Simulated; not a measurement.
# CsZn4As3, a composed functional: a self-consistent calculation at fixed positions

Program: an electronic-structure code (development build), plane waves with its own PAW datasets. The cell is a known structure type with other elements put in, at an estimated volume, with no exact symmetry. It was generated, and needn't be a real material.

## Input

Lengths are in Å, energies in eV and positions fractional. Keys for the starting density, mixing and convergence are left out.

```yaml
crystal:
  lattice:
    - [2.1351486, 3.69836344, -0.02397953]
    - [-2.146216, 3.70475334, -0.00870129]
    - [-0.0364479, -2.51727391, 11.25230055]
  atoms:
    - { symbol: Cs, position: [0.471668, 0.474381, 0.505771] }
    - { symbol: Zn, position: [0.092847, 0.068652, 0.272124] }
    - { symbol: Zn, position: [0.913984, 0.926082, 0.715851] }
    - { symbol: Zn, position: [0.265124, 0.331633, 0.89515] }
    - { symbol: Zn, position: [0.706883, 0.691191, 0.100668] }
    - { symbol: As, position: [0.239094, 0.236044, 0.680917] }
    - { symbol: As, position: [0.758851, 0.77901, 0.336941] }
    - { symbol: As, position: [0.992104, 0.98115, 0.980198] }
kpoints:
  mp_grid: { grid: [5, 5, 2], shift: [0.0, 0.0, 0.5] }
magnetization:
  spin_polarized: false
scf:
  occupations: { method: fermi_dirac, width: 0.1465 }
  lower_state_search: "off"
hamiltonian:
  pseudopotentials: { kind: paw }
  xc:
    exchange: { pbe: { weight: 1.0, kappa: 0.673, mu: 0.1189 } }
    correlation: { pbe: { weight: 1.0, beta: 0.0877 } }
basis:
  ecutwfc: 420
```

## Result

- Free energy: -33031.0336 eV per cell, -4128.8792 eV per atom (its zero depends on the PAW datasets)
- Energy extrapolated to zero smearing: -33031.0035 eV per cell
- Valence electrons: 102
- k-points at the start of the run: 25
- Spin: not polarised

Electrons near each atom are the smooth valence density's integral over a sphere (radii in Å: Cs 1.40, Zn 1.40, As 1.40). The spheres may overlap, only waves up to 11 Å⁻¹ are summed, and the values aren't ionic charges.

| Atom | Electrons |
|---|---|
| Cs 1 | 6.80 |
| Zn 2 | 11.15 |
| Zn 3 | 11.27 |
| Zn 4 | 11.21 |
| Zn 5 | 10.94 |
| As 6 | 14.25 |
| As 7 | 14.12 |
| As 8 | 13.97 |

Long-wave Fourier components of the smooth valence density, as its integral over the cell times exp(-iG·r), in electrons:

| h k l | d, Å | Re | Im |
|---|---|---|---|
| 0 0 1 | 11.241 | 7.00 | 2.95 |
| 0 0 2 | 5.620 | -9.53 | 3.10 |
| 0 0 3 | 3.747 | 31.6 | 1.65 |
| 0 1 0 | 3.689 | 18.9 | 1.33 |
| 1 1 -1 | 3.683 | 22.1 | -1.51 |
| 1 0 0 | 3.675 | 20.8 | -0.85 |
| 1 0 -1 | 3.623 | -11.9 | -2.69 |
| 0 1 -1 | 3.623 | -17.1 | 1.84 |
| 1 1 0 | 3.609 | -12.2 | 3.86 |
| 1 1 -2 | 3.400 | 21.5 | 2.78 |
| 0 1 1 | 3.399 | 24.9 | 0.49 |
| 1 0 1 | 3.376 | 28.6 | 2.09 |
| 1 0 -2 | 3.259 | -10.7 | -0.36 |
| 0 1 -2 | 3.249 | -11.6 | 1.61 |

This state isn't known to be the ground state.
